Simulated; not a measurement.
# Al2B2O6, PBEsol: a self-consistent calculation at fixed positions

Program: an electronic-structure code (development build), plane waves with its own PAW datasets. The cell is strained, with displaced atoms. It was generated, and needn't be a real material.

## Input

Lengths are in Å, energies in eV and positions fractional. Keys for the starting density, mixing and convergence are left out.

```yaml
crystal:
  lattice:
    - [4.335279, 0.037389, -0.072603]
    - [-2.135259, 3.789472, -0.014841]
    - [-2.231366, 1.190081, 4.506931]
  atoms:
    - { symbol: Al, position: [0.998229, 0.992467, 0.991334] }
    - { symbol: Al, position: [0.493759, 0.488636, 0.501181] }
    - { symbol: B, position: [0.245602, 0.75695, 0.734026] }
    - { symbol: B, position: [0.746552, 0.247121, 0.244358] }
    - { symbol: O, position: [0.952826, 0.760629, 0.749781] }
    - { symbol: O, position: [0.244958, 0.429717, 0.755667] }
    - { symbol: O, position: [0.564719, 0.059426, 0.749488] }
    - { symbol: O, position: [0.070332, 0.25195, 0.249744] }
    - { symbol: O, position: [0.744819, 0.565523, 0.254593] }
    - { symbol: O, position: [0.445939, 0.949501, 0.252746] }
kpoints:
  mp_grid: { grid: [5, 5, 4], shift: [0.5, 0.5, 0.0] }
magnetization:
  spin_polarized: false
scf:
  occupations: { method: gaussian, width: 0.011 }
  lower_state_search: "off"
hamiltonian:
  pseudopotentials: { kind: paw }
  xc: pbesol
total_charge: -1
basis:
  ecutwfc: 420
```

## Result

- Free energy: -4716.7620 eV per cell, -471.6762 eV per atom (its zero depends on the PAW datasets)
- Energy extrapolated to zero smearing: -4716.7618 eV per cell
- Valence electrons: 49
- k-points at the start of the run: 51
- Spin: not polarised

Electrons near each atom are the smooth valence density's integral over a sphere (radii in Å: Al 1.40, B 1.15, O 0.95). The spheres may overlap, only waves up to 11 Å⁻¹ are summed, and the values aren't ionic charges.

| Atom | Electrons |
|---|---|
| Al 1 | 4.40 |
| Al 2 | 4.21 |
| B 3 | 5.83 |
| B 4 | 5.62 |
| O 5 | 6.11 |
| O 6 | 6.03 |
| O 7 | 6.07 |
| O 8 | 6.05 |
| O 9 | 6.00 |
| O 10 | 6.08 |

Long-wave Fourier components of the smooth valence density, as its integral over the cell times exp(-iG·r), in electrons:

| h k l | d, Å | Re | Im |
|---|---|---|---|
| 0 0 1 | 4.485 | -0.20 | 0.05 |
| 0 1 0 | 3.689 | 0.69 | -0.45 |
| 1 -1 -1 | 3.617 | 0.29 | 0.72 |
| 1 0 0 | 3.611 | 0.01 | -0.40 |
| 1 0 -1 | 3.365 | -4.11 | -0.83 |
| 0 1 1 | 3.276 | -4.03 | 0.11 |
| 1 -1 0 | 3.247 | -3.46 | -0.18 |
| 0 1 -1 | 2.554 | 4.05 | -0.61 |
| 1 -1 -2 | 2.520 | 3.68 | -0.34 |
| 1 0 1 | 2.466 | 4.10 | 0.56 |
| 0 0 2 | 2.242 | -22.5 | 0.35 |
| 1 0 -2 | 2.240 | 0.02 | 0.34 |
| 1 1 0 | 2.206 | -8.99 | 0.51 |
| 1 -2 -1 | 2.174 | -8.01 | -0.26 |

This state isn't known to be the ground state.
